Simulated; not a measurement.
# Ba2ZnN2, a composed functional: a self-consistent calculation at fixed positions

Program: an electronic-structure code (development build), plane waves with its own PAW datasets. The cell matches entry 1005020 of the Crystallography Open Database, at 1.022 times its volume per atom.

## Input

Lengths are in Å, energies in eV and positions fractional. Keys for the starting density, mixing and convergence are left out.

```yaml
crystal:
  lattice:
    - [-2.09148525, 2.09148525, 6.57618978]
    - [2.09148525, -2.09148525, 6.57618978]
    - [2.09148525, 2.09148525, -6.57618978]
  atoms:
    - { symbol: Ba, position: [0.3443, 0.3443, 0.0] }
    - { symbol: Ba, position: [0.6557, 0.6557, 0.0] }
    - { symbol: Zn, position: [0.0, 0.0, 0.0] }
    - { symbol: "N", position: [0.1411, 0.1411, 0.0] }
    - { symbol: "N", position: [0.8589, 0.8589, 0.0] }
kpoints:
  mp_grid: { grid: [5, 5, 6], shift: [0.5, 0.5, 0.0] }
magnetization:
  spin_polarized: false
scf:
  occupations: { method: fermi_dirac }
  lower_state_search: "off"
hamiltonian:
  pseudopotentials: { kind: paw }
  xc: { exchange: b88, correlation: vwn5 }
basis:
  ecutwfc: 420
```

## Result

- Free energy: -16223.7795 eV per cell, -3244.7559 eV per atom (its zero depends on the PAW datasets)
- Energy extrapolated to zero smearing: -16223.7781 eV per cell
- Valence electrons: 42
- k-points at the start of the run: 48
- Spin: not polarised

Electrons near each atom are the smooth valence density's integral over a sphere (radii in Å: Ba 1.40, Zn 1.40, N 1.02). The spheres may overlap, only waves up to 11 Å⁻¹ are summed, and the values aren't ionic charges.

| Atom | Electrons |
|---|---|
| Ba 1 | 7.40 |
| Ba 2 | 7.40 |
| Zn 3 | 11.93 |
| N 4 | 4.76 |
| N 5 | 4.76 |

Long-wave Fourier components of the smooth valence density, as its integral over the cell times exp(-iG·r), in electrons:

| h k l | d, Å | Re | Im |
|---|---|---|---|
| 1 1 -1 | 6.576 | 3.14 | 0.00 |
| 0 1 0 | 3.986 | 9.23 | 0.00 |
| 0 1 -1 | 3.986 | 9.23 | 0.00 |
| 1 0 0 | 3.986 | 9.23 | 0.00 |
| 1 0 -1 | 3.986 | 9.23 | 0.00 |
| 2 2 -2 | 3.288 | -4.39 | 0.00 |
| 1 2 -2 | 3.026 | 9.01 | 0.00 |
| 1 2 -1 | 3.026 | 9.01 | 0.00 |
| 2 1 -2 | 3.026 | 9.01 | 0.00 |
| 2 1 -1 | 3.026 | 9.01 | 0.00 |
| 0 0 1 | 2.958 | 22.1 | 0.00 |
| 1 -1 0 | 2.958 | 22.1 | 0.00 |
| 0 2 -1 | 2.697 | 4.44 | 0.00 |
| 1 1 0 | 2.697 | 4.44 | 0.00 |

This state isn't known to be the ground state.
